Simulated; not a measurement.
# Se8Mo6Sr, a composed functional: a self-consistent calculation at fixed positions

Program: an electronic-structure code (development build), plane waves with its own PAW datasets. The cell is a known structure type with other elements put in, at an estimated volume. It was generated, and needn't be a real material.

## Input

Lengths are in Å, energies in eV and positions fractional. Keys for the starting density, mixing and convergence are left out.

```yaml
crystal:
  lattice:
    - [6.911195, 0.0, 0.0]
    - [0.120859, 6.910142, 0.0]
    - [0.120859, 0.118763, 6.90912]
  atoms:
    - { symbol: Se, position: [0.379, 0.1308, 0.7357] }
    - { symbol: Se, position: [0.7357, 0.379, 0.1308] }
    - { symbol: Se, position: [0.1308, 0.7357, 0.379] }
    - { symbol: Se, position: [0.621, 0.8692, 0.2643] }
    - { symbol: Se, position: [0.2643, 0.621, 0.8692] }
    - { symbol: Se, position: [0.8692, 0.2643, 0.621] }
    - { symbol: Se, position: [0.241, 0.241, 0.241] }
    - { symbol: Se, position: [0.759, 0.759, 0.759] }
    - { symbol: Mo, position: [0.229, 0.4192, 0.5631] }
    - { symbol: Mo, position: [0.5631, 0.229, 0.4192] }
    - { symbol: Mo, position: [0.4192, 0.5631, 0.229] }
    - { symbol: Mo, position: [0.771, 0.5808, 0.4369] }
    - { symbol: Mo, position: [0.4369, 0.771, 0.5808] }
    - { symbol: Mo, position: [0.5808, 0.4369, 0.771] }
    - { symbol: Sr, position: [0.0, 0.0, 0.0] }
kpoints:
  mp_grid: { grid: [3, 3, 3], shift: [0.0, 0.0, 0.0] }
magnetization:
  spin_polarized: false
scf:
  occupations: { method: fermi_dirac }
  lower_state_search: "off"
hamiltonian:
  pseudopotentials: { kind: paw }
  xc: { exchange: r2scan, correlation: pbe }
basis:
  ecutwfc: 500
```

## Result

- Free energy: -77190.3364 eV per cell, -5146.0224 eV per atom (its zero depends on the PAW datasets)
- Energy extrapolated to zero smearing: -77190.1792 eV per cell
- Valence electrons: 222
- k-points at the start of the run: 6
- Spin: not polarised

Electrons near each atom are the smooth valence density's integral over a sphere (radii in Å: Se 1.40, Mo 1.40, Sr 1.40). The spheres may overlap, only waves up to 11 Å⁻¹ are summed, and the values aren't ionic charges.

| Atom | Electrons |
|---|---|
| Se 1 | 15.29 |
| Se 2 | 15.29 |
| Se 3 | 15.29 |
| Se 4 | 15.29 |
| Se 5 | 15.29 |
| Se 6 | 15.29 |
| Se 7 | 15.27 |
| Se 8 | 15.27 |
| Mo 9 | 12.71 |
| Mo 10 | 12.71 |
| Mo 11 | 12.71 |
| Mo 12 | 12.71 |
| Mo 13 | 12.71 |
| Mo 14 | 12.71 |
| Sr 15 | 8.00 |

Long-wave Fourier components of the smooth valence density, as its integral over the cell times exp(-iG·r), in electrons:

| h k l | d, Å | Re | Im |
|---|---|---|---|
| 1 0 0 | 6.909 | -35.1 | 0.00 |
| 0 1 0 | 6.909 | -35.1 | 0.00 |
| 0 0 1 | 6.909 | -35.1 | 0.00 |
| 0 1 1 | 4.928 | 5.79 | 0.00 |
| 1 0 1 | 4.928 | 5.79 | 0.00 |
| 1 1 0 | 4.928 | 5.79 | 0.00 |
| 1 -1 0 | 4.844 | 6.73 | 0.00 |
| 0 1 -1 | 4.844 | 6.73 | 0.00 |
| 1 0 -1 | 4.844 | 6.73 | 0.00 |
| 1 1 1 | 4.059 | 17.7 | 0.00 |
| 1 1 -1 | 3.966 | 14.4 | 0.00 |
| 1 -1 1 | 3.966 | 14.4 | 0.00 |
| 1 -1 -1 | 3.966 | 14.4 | 0.00 |
| 2 0 0 | 3.455 | -37.4 | 0.00 |

This state isn't known to be the ground state.
